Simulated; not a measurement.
# B2V2, ωPBEh: a self-consistent calculation at fixed positions

Program: an electronic-structure code (development build), plane waves with its own PAW datasets. The cell matches entry 2310100 of the Crystallography Open Database, at 0.978 times its volume per atom.

## Input

Lengths are in Å, energies in eV and positions fractional. Keys for the starting density, mixing and convergence are left out.

```yaml
crystal:
  lattice:
    - [1.53852751, 4.05476443, 0.0]
    - [1.53852751, -4.05476443, 0.0]
    - [0.0, 0.0, -2.95794321]
  atoms:
    - { symbol: B, position: [0.44, 0.56, 0.75] }
    - { symbol: B, position: [0.56, 0.44, 0.25] }
    - { symbol: V, position: [0.146, 0.854, 0.75], spin: 2.0 }
    - { symbol: V, position: [0.854, 0.146, 0.25], spin: 2.0 }
kpoints:
  mp_grid: { grid: [4, 4, 4], shift: [0, 0, 0] }
magnetization:
  spin_polarized: true
scf:
  occupations: { method: fermi_dirac }
hamiltonian:
  pseudopotentials: { kind: paw }
  xc: wpbeh
basis:
  ecutwfc: 420
```

## Result

The hybrid ran on the mesh above. Its free energy and density were then corrected to a 6×6×6 mesh, by adding the change that a PBE run showed between the two meshes.

- Free energy: -6139.6373 eV per cell, -1534.9093 eV per atom (its zero depends on the PAW datasets)
- Valence electrons: 32
- k-points at the start of the run: 21
- Spin: collinear, with every site's spin moment under 0.01 μB

Electrons near each atom are the smooth valence density's integral over a sphere (radii in Å: B 1.15, V 1.40). The spheres may overlap, only waves up to 11 Å⁻¹ are summed, and the values aren't ionic charges.

| Atom | Electrons |
|---|---|
| B 1 | 3.39 |
| B 2 | 3.39 |
| V 3 | 12.74 |
| V 4 | 12.74 |

Long-wave Fourier components of the smooth valence density, as its integral over the cell times exp(-iG·r), in electrons:

| h k l | d, Å | Re | Im |
|---|---|---|---|
| 1 -1 0 | 4.055 | -2.34 | 0.00 |
| 0 1 0 | 2.877 | 7.35 | 0.00 |
| 1 0 0 | 2.877 | 7.35 | 0.00 |
| 1 -1 1 | 2.390 | 11.9 | 0.00 |
| 1 -1 -1 | 2.390 | -11.9 | 0.00 |
| 0 1 1 | 2.062 | -9.62 | 0.00 |
| 0 1 -1 | 2.062 | 9.62 | 0.00 |
| 1 0 1 | 2.062 | 9.62 | 0.00 |
| 1 0 -1 | 2.062 | -9.62 | 0.00 |
| 1 -2 0 | 2.031 | -11.0 | 0.00 |
| 2 -1 0 | 2.031 | -11.0 | 0.00 |
| 2 -2 0 | 2.027 | -9.72 | 0.00 |
| 1 -2 1 | 1.674 | 3.71 | 0.00 |
| 1 -2 -1 | 1.674 | -3.71 | 0.00 |

This state isn't known to be the ground state.
